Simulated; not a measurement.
# Na2Al2H8, PBE: a self-consistent calculation at fixed positions

Program: an electronic-structure code (development build), plane waves with its own PAW datasets. The cell is strained, with displaced atoms. It was generated, and needn't be a real material.

## Input

Lengths are in Å, energies in eV and positions fractional. Keys for the starting density, mixing and convergence are left out.

```yaml
crystal:
  lattice:
    - [0.07489, 4.822896, 0.075521]
    - [4.864303, 0.07489, 0.117732]
    - [2.340896, 2.366336, -5.151996]
  atoms:
    - { symbol: Na, position: [0.411327, 0.138164, 0.737518] }
    - { symbol: Na, position: [0.614796, 0.900985, 0.248631] }
    - { symbol: Al, position: [0.866498, 0.595125, 0.764048] }
    - { symbol: Al, position: [0.106992, 0.361962, 0.261663] }
    - { symbol: H, position: [0.625551, 0.281372, 0.938854] }
    - { symbol: H, position: [0.779619, 0.462755, 0.443721] }
    - { symbol: H, position: [0.969865, 0.792668, 0.926461] }
    - { symbol: H, position: [0.30098, 0.128633, 0.418593] }
    - { symbol: H, position: [0.347395, 0.670147, 0.087859] }
    - { symbol: H, position: [0.174727, 0.533779, 0.615738] }
    - { symbol: H, position: [0.037318, 0.213522, 0.089006] }
    - { symbol: H, position: [0.741426, 0.89294, 0.559175] }
kpoints:
  mp_grid: { grid: [4, 4, 4], shift: [0.5, 0.5, 0.0] }
magnetization:
  spin_polarized: false
scf:
  occupations: { method: fermi_dirac }
  lower_state_search: "off"
hamiltonian:
  pseudopotentials: { kind: paw }
  xc: pbe
basis:
  ecutwfc: 420
```

## Result

- Free energy: -4175.6807 eV per cell, -347.9734 eV per atom (its zero depends on the PAW datasets)
- Energy extrapolated to zero smearing: -4175.6807 eV per cell
- Valence electrons: 32
- k-points at the start of the run: 32
- Spin: not polarised

Electrons near each atom are the smooth valence density's integral over a sphere (radii in Å: Na 1.40, Al 1.40, H 0.66). The spheres may overlap, only waves up to 11 Å⁻¹ are summed, and the values aren't ionic charges.

| Atom | Electrons |
|---|---|
| Na 1 | 8.34 |
| Na 2 | 8.36 |
| Al 3 | 2.35 |
| Al 4 | 2.37 |
| H 5 | 0.70 |
| H 6 | 0.69 |
| H 7 | 0.66 |
| H 8 | 0.70 |
| H 9 | 0.70 |
| H 10 | 0.75 |
| H 11 | 0.71 |
| H 12 | 0.67 |

Long-wave Fourier components of the smooth valence density, as the integral over the cell of the density times exp(-iG·r), in electrons:

| h k l | d, Å | Re | Im |
|---|---|---|---|
| 0 0 1 | 5.242 | -0.49 | -0.07 |
| 0 1 0 | 4.491 | 8.45 | -1.84 |
| 1 0 0 | 4.430 | -9.26 | 1.11 |
| 1 0 1 | 4.330 | 7.23 | -0.41 |
| 0 1 1 | 4.330 | 7.30 | -1.02 |
| 1 1 1 | 3.474 | -0.52 | 0.34 |
| 1 -1 0 | 3.372 | -2.78 | -0.21 |
| 1 1 0 | 2.974 | -13.7 | 3.13 |
| 0 1 -1 | 2.904 | -7.79 | 1.76 |
| 1 0 -1 | 2.871 | -5.95 | 0.45 |
| 1 -1 1 | 2.852 | 13.5 | 0.92 |
| 1 1 2 | 2.824 | 13.9 | -1.55 |
| 1 -1 -1 | 2.820 | -13.5 | 0.51 |
| 1 0 2 | 2.789 | 8.28 | 0.37 |

This state isn't known to be the ground state.
